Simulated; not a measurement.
# F6KRb2Bi, r2SCAN with spin-orbit coupling: a self-consistent calculation at fixed positions

Program: an electronic-structure code (development build), plane waves with its own PAW datasets. The cell matches entry 1525837 of the Crystallography Open Database, at 1.014 times its volume per atom.

## Input

Lengths are in Å, energies in eV and positions fractional. Keys for the starting density, mixing and convergence are left out.

```yaml
crystal:
  lattice:
    - [0.0, 4.706589, 4.706589]
    - [4.706589, 0.0, 4.706589]
    - [4.706589, 4.706589, 0.0]
  atoms:
    - { symbol: F, position: [0.765, 0.235, 0.235] }
    - { symbol: F, position: [0.235, 0.765, 0.235] }
    - { symbol: F, position: [0.235, 0.765, 0.765] }
    - { symbol: F, position: [0.765, 0.235, 0.765] }
    - { symbol: F, position: [0.235, 0.235, 0.765] }
    - { symbol: F, position: [0.765, 0.765, 0.235] }
    - { symbol: K, position: [0.5, 0.5, 0.5] }
    - { symbol: Rb, position: [0.25, 0.25, 0.25] }
    - { symbol: Rb, position: [0.75, 0.75, 0.75] }
    - { symbol: Bi, position: [0.0, 0.0, 0.0] }
kpoints:
  mp_grid: { grid: [4, 4, 4], shift: [0.0, 0.0, 0.0] }
magnetization:
  noncollinear: true
  spin_orbit: true
scf:
  occupations: { method: fermi_dirac }
hamiltonian:
  pseudopotentials: { kind: paw_fr }
  xc: r2scan
basis:
  ecutwfc: 500
```

## Result

- Free energy: -25335.5027 eV per cell, -2533.5503 eV per atom (its zero depends on the PAW datasets)
- Energy extrapolated to zero smearing: -25335.5027 eV per cell
- Valence electrons: 84
- k-points at the start of the run: 8
- Spin: spinor wavefunctions, with every site's spin moment under 0.01 μB

Electrons near each atom are the smooth valence density's integral over a sphere (radii in Å: F 0.96, K 1.40, Rb 1.40, Bi 1.40). The spheres may overlap, only waves up to 11 Å⁻¹ are summed, and the values aren't ionic charges.

| Atom | Electrons |
|---|---|
| F 1 | 6.72 |
| F 2 | 6.72 |
| F 3 | 6.72 |
| F 4 | 6.72 |
| F 5 | 6.72 |
| F 6 | 6.72 |
| K 7 | 7.93 |
| Rb 8 | 7.43 |
| Rb 9 | 7.43 |
| Bi 10 | 12.74 |

Long-wave Fourier components of the smooth valence density, as its integral over the cell times exp(-iG·r), in electrons:

| h k l | d, Å | Re | Im |
|---|---|---|---|
| 0 0 1 | 5.435 | 8.19 | 0.00 |
| 0 1 0 | 5.435 | 8.19 | 0.00 |
| 1 0 0 | 5.435 | 8.19 | 0.00 |
| 1 1 1 | 5.435 | 8.19 | 0.00 |
| 0 1 1 | 4.707 | 18.6 | 0.00 |
| 1 0 1 | 4.707 | 18.6 | 0.00 |
| 1 1 0 | 4.707 | 18.6 | 0.00 |
| 0 1 -1 | 3.328 | 12.3 | 0.00 |
| 1 0 -1 | 3.328 | 12.3 | 0.00 |
| 1 1 2 | 3.328 | 12.3 | 0.00 |
| 1 2 1 | 3.328 | 12.3 | 0.00 |
| 1 -1 0 | 3.328 | 12.3 | 0.00 |
| 2 1 1 | 3.328 | 12.3 | 0.00 |
| 0 1 2 | 2.838 | 1.62 | 0.00 |

This state isn't known to be the ground state.
